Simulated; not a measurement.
# Ba4Sb4Nb2, r2SCAN: a self-consistent calculation at fixed positions

Program: an electronic-structure code (development build), plane waves with its own PAW datasets. The cell is a known structure type with other elements put in, then strained and with its atoms displaced. It was generated, and needn't be a real material.

## Input

Lengths are in Å, energies in eV and positions fractional. Keys for the starting density, mixing and convergence are left out.

```yaml
crystal:
  lattice:
    - [-0.140969, 0.035023, 6.84921]
    - [7.068579, -3.697199, 3.263377]
    - [7.007969, 3.30107, -3.549641]
  atoms:
    - { symbol: Ba, position: [0.304704, 0.066843, 0.66385] }
    - { symbol: Ba, position: [0.715156, 0.924717, 0.35041] }
    - { symbol: Ba, position: [0.202007, 0.662279, 0.066069] }
    - { symbol: Ba, position: [0.800606, 0.334691, 0.943363] }
    - { symbol: Sb, position: [0.29614, 0.811609, 0.404551] }
    - { symbol: Sb, position: [0.723685, 0.177938, 0.607608] }
    - { symbol: Sb, position: [0.197353, 0.405732, 0.818291] }
    - { symbol: Sb, position: [0.793611, 0.592322, 0.176214] }
    - { symbol: Nb, position: [0.245827, 0.512205, 0.4948] }
    - { symbol: Nb, position: [0.762125, 0.500108, 0.506583] }
kpoints:
  mp_grid: { grid: [4, 3, 3], shift: [0.0, 0.5, 0.5] }
magnetization:
  spin_polarized: false
scf:
  occupations: { method: fermi_dirac }
  lower_state_search: "off"
hamiltonian:
  pseudopotentials: { kind: paw }
  xc: r2scan
basis:
  ecutwfc: 500
```

## Result

- Free energy: -58988.3373 eV per cell, -5898.8337 eV per atom (its zero depends on the PAW datasets)
- Energy extrapolated to zero smearing: -58988.2243 eV per cell
- Valence electrons: 126
- k-points at the start of the run: 19
- Spin: not polarised

Electrons near each atom are the smooth valence density's integral over a sphere (radii in Å: Ba 1.40, Sb 1.40, Nb 1.40). The spheres may overlap, only waves up to 11 Å⁻¹ are summed, and the values aren't ionic charges.

| Atom | Electrons |
|---|---|
| Ba 1 | 7.39 |
| Ba 2 | 7.40 |
| Ba 3 | 7.42 |
| Ba 4 | 7.41 |
| Sb 5 | 13.36 |
| Sb 6 | 13.30 |
| Sb 7 | 13.40 |
| Sb 8 | 13.35 |
| Nb 9 | 11.43 |
| Nb 10 | 11.47 |

Long-wave Fourier components of the smooth valence density, as its integral over the cell times exp(-iG·r), in electrons:

| h k l | d, Å | Re | Im |
|---|---|---|---|
| 0 1 1 | 7.025 | 27.8 | -0.82 |
| 0 1 0 | 6.430 | -27.7 | 1.37 |
| 1 0 -1 | 6.254 | 0.39 | -0.32 |
| 0 0 1 | 6.146 | -26.1 | 1.05 |
| 1 1 0 | 6.058 | 0.22 | -0.92 |
| 1 0 0 | 4.923 | 3.11 | 0.71 |
| 1 1 -1 | 4.882 | -0.67 | 0.15 |
| 1 -1 -1 | 4.169 | 22.8 | -0.73 |
| 1 2 0 | 4.028 | 20.9 | 0.96 |
| 0 2 1 | 4.003 | -15.4 | 1.74 |
| 1 0 -2 | 3.990 | -23.3 | 0.59 |
| 1 -1 -2 | 3.940 | 1.88 | -0.33 |
| 1 1 1 | 3.908 | -21.2 | -0.66 |
| 0 1 2 | 3.799 | -17.7 | 2.71 |

This state isn't known to be the ground state.
